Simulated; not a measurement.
# B8Mo2Th2, r2SCAN with spin-orbit coupling: a self-consistent calculation at fixed positions

Program: an electronic-structure code (development build), plane waves with its own PAW datasets. The cell matches entry 1511487 of the Crystallography Open Database, at 1.022 times its volume per atom.

## Input

Lengths are in Å, energies in eV and positions fractional. Keys for the starting density, mixing and convergence are left out.

```yaml
crystal:
  lattice:
    - [3.767234, 4.863514, 0.0]
    - [3.767234, -4.863514, 0.0]
    - [0.0, 0.0, -3.797952]
  atoms:
    - { symbol: B, position: [0.379, 0.379, 0.5] }
    - { symbol: B, position: [0.621, 0.621, 0.5] }
    - { symbol: Mo, position: [0.1708, 0.1708, 0.0] }
    - { symbol: Mo, position: [0.8292, 0.8292, 0.0] }
    - { symbol: B, position: [0.093, 0.907, 0.5] }
    - { symbol: B, position: [0.907, 0.093, 0.5] }
    - { symbol: B, position: [0.389, 0.079, 0.5] }
    - { symbol: B, position: [0.611, 0.921, 0.5] }
    - { symbol: B, position: [0.079, 0.389, 0.5] }
    - { symbol: B, position: [0.921, 0.611, 0.5] }
    - { symbol: Th, position: [0.3021, 0.6979, 0.0] }
    - { symbol: Th, position: [0.6979, 0.3021, 0.0] }
kpoints:
  mp_grid: { grid: [3, 3, 5], shift: [0.5, 0.5, 0.0] }
magnetization:
  noncollinear: true
  spin_orbit: true
scf:
  occupations: { method: fermi_dirac }
hamiltonian:
  pseudopotentials: { kind: paw_fr }
  xc: r2scan
basis:
  ecutwfc: 500
```

## Result

- Free energy: -37609.7012 eV per cell, -3134.1418 eV per atom (its zero depends on the PAW datasets)
- Energy extrapolated to zero smearing: -37609.6229 eV per cell
- Valence electrons: 76
- k-points at the start of the run: 12
- Spin: spinor wavefunctions, with every site's spin moment under 0.01 μB

Electrons near each atom are the smooth valence density's integral over a sphere (radii in Å: B 1.15, Mo 1.40, Th 1.40). The spheres may overlap, only waves up to 11 Å⁻¹ are summed, and the values aren't ionic charges.

| Atom | Electrons |
|---|---|
| B 1 | 3.12 |
| B 2 | 3.12 |
| Mo 3 | 12.91 |
| Mo 4 | 12.91 |
| B 5 | 3.19 |
| B 6 | 3.19 |
| B 7 | 3.07 |
| B 8 | 3.07 |
| B 9 | 3.07 |
| B 10 | 3.07 |
| Th 11 | 8.67 |
| Th 12 | 8.67 |

Long-wave Fourier components of the smooth valence density, as its integral over the cell times exp(-iG·r), in electrons:

| h k l | d, Å | Re | Im |
|---|---|---|---|
| 0 1 0 | 5.957 | 6.77 | 0.00 |
| 1 0 0 | 5.957 | 6.77 | 0.00 |
| 1 -1 0 | 4.864 | 12.9 | 0.00 |
| 0 0 1 | 3.798 | 15.6 | 0.00 |
| 1 1 0 | 3.767 | -2.34 | 0.00 |
| 0 1 1 | 3.202 | 4.42 | 0.00 |
| 0 1 -1 | 3.202 | 4.42 | 0.00 |
| 1 0 1 | 3.202 | 4.42 | 0.00 |
| 1 0 -1 | 3.202 | 4.42 | 0.00 |
| 1 -1 1 | 2.993 | 7.53 | 0.00 |
| 1 -1 -1 | 2.993 | 7.53 | 0.00 |
| 1 -2 0 | 2.978 | 10.4 | 0.00 |
| 2 -1 0 | 2.978 | 10.4 | 0.00 |
| 0 2 0 | 2.978 | -10.9 | 0.00 |

This state isn't known to be the ground state.
